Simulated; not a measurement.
# Er2N2, PBE +U: a self-consistent calculation at fixed positions

Program: an electronic-structure code (development build), plane waves with its own PAW datasets. The cell is a known structure type with other elements put in, at an estimated volume. It was generated, and needn't be a real material.

## Input

Lengths are in Å, energies in eV and positions fractional. Keys for the starting density, mixing and convergence are left out.

```yaml
crystal:
  lattice:
    - [4.79298086, 2.39649043, 2.39649043]
    - [2.39649043, 4.79298086, 2.39649043]
    - [2.39649043, 2.39649043, 4.79298086]
  atoms:
    - { symbol: Er, position: [0.0, 0.0, 0.0], spin: 3.0 }
    - { symbol: Er, position: [0.5, 0.5, 0.5], spin: 3.0 }
    - { symbol: "N", position: [0.25, 0.25, 0.25] }
    - { symbol: "N", position: [0.75, 0.75, 0.75] }
kpoints:
  mp_grid: { grid: [6, 6, 6], shift: [0.0, 0.0, 0.0] }
magnetization:
  spin_polarized: true
scf:
  occupations: { method: fermi_dirac }
  lower_state_search: "off"
hamiltonian:
  pseudopotentials: { kind: paw }
  xc: pbe
  hubbard:
    projectors: all-electron-ortho-atomic
    sites: [{ species: Er, l: f, u_eff: 6.3 }]
basis:
  ecutwfc: 420
```

## Result

- Free energy: -24947.6149 eV per cell, -6236.9037 eV per atom (its zero depends on the PAW datasets)
- Energy extrapolated to zero smearing: -24947.6120 eV per cell
- Valence electrons: 54
- k-points at the start of the run: 32
- Spin: collinear
- Total spin moment of the cell: about 6.0 μB

Electrons near each atom are the smooth valence density's integral over a sphere (radii in Å: Er 1.40, N 1.02). The spheres may overlap, only waves up to 11 Å⁻¹ are summed, and the values aren't ionic charges. The spin moments are the program's own, from other spheres that don't overlap.

| Atom | Electrons | Spin moment, μB |
|---|---|---|
| Er 1 | 20.08 | 2.98 |
| Er 2 | 20.08 | 2.98 |
| N 3 | 4.88 | -0.04 |
| N 4 | 4.88 | -0.04 |

Long-wave Fourier components of the smooth valence density, as its integral over the cell times exp(-iG·r), in electrons:

| h k l | d, Å | Re | Im |
|---|---|---|---|
| 2 2 2 | 2.767 | 20.7 | 0.00 |
| 0 1 1 | 2.767 | 20.7 | 0.00 |
| 1 0 1 | 2.767 | 20.7 | 0.00 |
| 1 1 0 | 2.767 | 20.7 | 0.00 |
| 1 1 2 | 2.397 | 29.8 | 0.00 |
| 1 2 1 | 2.397 | 29.8 | 0.00 |
| 2 1 1 | 2.397 | 29.8 | 0.00 |
| 2 3 3 | 1.695 | 18.9 | 0.00 |
| 3 2 3 | 1.695 | 18.9 | 0.00 |
| 1 0 -1 | 1.695 | 18.9 | 0.00 |
| 3 3 2 | 1.695 | 18.9 | 0.00 |
| 0 1 -1 | 1.695 | 18.9 | 0.00 |
| 1 -1 0 | 1.695 | 18.9 | 0.00 |
| 0 0 2 | 1.445 | 10.5 | 0.00 |

This state isn't known to be the ground state. An open f shell has many self-consistent states, and a run often ends in a higher one.
